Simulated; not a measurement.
# Ir3ErB2, PBE: a self-consistent calculation at fixed positions

Program: an electronic-structure code (development build), plane waves with its own PAW datasets. The cell is a known structure type with other elements put in, then strained and with its atoms displaced. It was generated, and needn't be a real material.

## Input

Lengths are in Å, energies in eV and positions fractional. Keys for the starting density, mixing and convergence are left out.

```yaml
crystal:
  lattice:
    - [2.813565, 4.551809, -0.008636]
    - [-2.800668, 4.544363, -0.066178]
    - [0.034092, -0.025591, 3.285547]
  atoms:
    - { symbol: Ir, position: [0.51739, 0.472868, 0.521497] }
    - { symbol: Ir, position: [0.508984, 0.01807, 0.518952] }
    - { symbol: Ir, position: [0.962042, 0.49861, 0.590411] }
    - { symbol: Er, position: [0.057127, 0.003873, 0.04614] }
    - { symbol: B, position: [0.299711, 0.356893, 0.961071] }
    - { symbol: B, position: [0.672575, 0.680413, 0.944763] }
kpoints:
  mp_grid: { grid: [4, 4, 6], shift: [0.5, 0.0, 0.0] }
magnetization:
  spin_polarized: true
scf:
  occupations: { method: gaussian, width: 0.1063 }
hamiltonian:
  pseudopotentials: { kind: paw }
  xc: pbe
basis:
  ecutwfc: 420
```

## Result

- Free energy: -48206.3214 eV per cell, -8034.3869 eV per atom (its zero depends on the PAW datasets)
- Energy extrapolated to zero smearing: -48206.3028 eV per cell
- Valence electrons: 79
- k-points at the start of the run: 48
- Spin: collinear
- Total spin moment of the cell: about 2.8 μB

Electrons near each atom are the smooth valence density's integral over a sphere (radii in Å: Ir 1.40, Er 1.40, B 1.15). The spheres may overlap, only waves up to 11 Å⁻¹ are summed, and the values aren't ionic charges. The spin moments are the program's own, from other spheres that don't overlap.

| Atom | Electrons | Spin moment, μB |
|---|---|---|
| Ir 1 | 16.39 | 0.03 |
| Ir 2 | 16.28 | 0.03 |
| Ir 3 | 16.61 | 0.01 |
| Er 4 | 19.98 | 2.65 |
| B 5 | 3.13 | 0.00 |
| B 6 | 3.49 | 0.00 |

Long-wave Fourier components of the smooth valence density, as its integral over the cell times exp(-iG·r), in electrons:

| h k l | d, Å | Re | Im |
|---|---|---|---|
| 1 0 0 | 4.783 | 1.39 | -1.07 |
| 0 1 0 | 4.770 | 2.37 | -4.15 |
| 1 1 0 | 4.548 | 1.38 | -6.83 |
| 0 0 1 | 3.285 | -12.8 | 5.24 |
| 1 -1 0 | 2.807 | 5.79 | -9.28 |
| 0 1 -1 | 2.739 | 19.1 | 11.7 |
| 1 0 1 | 2.719 | 18.8 | -9.37 |
| 1 0 -1 | 2.696 | 24.3 | -6.37 |
| 1 1 -1 | 2.683 | 18.1 | 3.55 |
| 0 1 1 | 2.673 | 19.0 | -6.79 |
| 2 1 0 | 2.671 | 3.79 | -14.6 |
| 1 2 0 | 2.664 | 5.75 | -2.99 |
| 1 1 1 | 2.643 | 17.0 | -13.2 |
| 2 0 0 | 2.392 | 29.6 | -7.09 |

This state isn't known to be the ground state. An open f shell has many self-consistent states, and a run often ends in a higher one.
